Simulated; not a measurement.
# Ru2Rb4Se4, BLYP: a self-consistent calculation at fixed positions

Program: an electronic-structure code (development build), plane waves with its own PAW datasets. The cell is a known structure type with other elements put in, at an estimated volume. It was generated, and needn't be a real material.

## Input

Lengths are in Å, energies in eV and positions fractional. Keys for the starting density, mixing and convergence are left out.

```yaml
crystal:
  lattice:
    - [7.891685, 0.0, 0.0]
    - [0.0, 9.960132, 0.0]
    - [0.0, 0.0, 4.542426]
  atoms:
    - { symbol: Ru, position: [0.5, 0.5, 0.0] }
    - { symbol: Ru, position: [0.0, 0.0, 0.0] }
    - { symbol: Rb, position: [0.39222, 0.83311, 0.5] }
    - { symbol: Rb, position: [0.60778, 0.16689, 0.5] }
    - { symbol: Rb, position: [0.89222, 0.66689, 0.5] }
    - { symbol: Rb, position: [0.10778, 0.33311, 0.5] }
    - { symbol: Se, position: [0.23025, 0.59445, 0.0] }
    - { symbol: Se, position: [0.76975, 0.40555, 0.0] }
    - { symbol: Se, position: [0.73025, 0.90555, 0.0] }
    - { symbol: Se, position: [0.26975, 0.09445, 0.0] }
kpoints:
  mp_grid: { grid: [3, 2, 4], shift: [0.5, 0.5, 0.0] }
magnetization:
  spin_polarized: false
scf:
  occupations: { method: fermi_dirac, width: 0.0812 }
  lower_state_search: "off"
hamiltonian:
  pseudopotentials: { kind: paw }
  xc: blyp
basis:
  ecutwfc: 420
```

## Result

- Free energy: -46827.5388 eV per cell, -4682.7539 eV per atom (its zero depends on the PAW datasets)
- Energy extrapolated to zero smearing: -46827.3793 eV per cell
- Valence electrons: 132
- k-points at the start of the run: 6
- Spin: not polarised

Electrons near each atom are the smooth valence density's integral over a sphere (radii in Å: Ru 1.40, Rb 1.40, Se 1.40). The spheres may overlap, only waves up to 11 Å⁻¹ are summed, and the values aren't ionic charges.

| Atom | Electrons |
|---|---|
| Ru 1 | 14.88 |
| Ru 2 | 14.88 |
| Rb 3 | 7.44 |
| Rb 4 | 7.44 |
| Rb 5 | 7.44 |
| Rb 6 | 7.44 |
| Se 7 | 15.07 |
| Se 8 | 15.07 |
| Se 9 | 15.07 |
| Se 10 | 15.07 |

Long-wave Fourier components of the smooth valence density, as its integral over the cell times exp(-iG·r), in electrons:

| h k l | d, Å | Re | Im |
|---|---|---|---|
| 1 1 0 | 6.186 | 11.2 | 0.00 |
| 1 -1 0 | 6.186 | 11.2 | 0.00 |
| 0 2 0 | 4.980 | 34.0 | 0.00 |
| 0 0 1 | 4.542 | 54.4 | 0.00 |
| 1 2 0 | 4.212 | -35.3 | 0.00 |
| 1 -2 0 | 4.212 | 35.3 | 0.00 |
| 2 0 0 | 3.946 | -20.8 | 0.00 |
| 2 1 0 | 3.668 | -10.7 | 0.00 |
| 2 -1 0 | 3.668 | 10.7 | 0.00 |
| 1 1 1 | 3.661 | 25.3 | 0.00 |
| 1 1 -1 | 3.661 | 25.3 | 0.00 |
| 1 -1 1 | 3.661 | 25.3 | 0.00 |
| 1 -1 -1 | 3.661 | 25.3 | 0.00 |
| 0 2 1 | 3.356 | 47.9 | 0.00 |

This state isn't known to be the ground state.
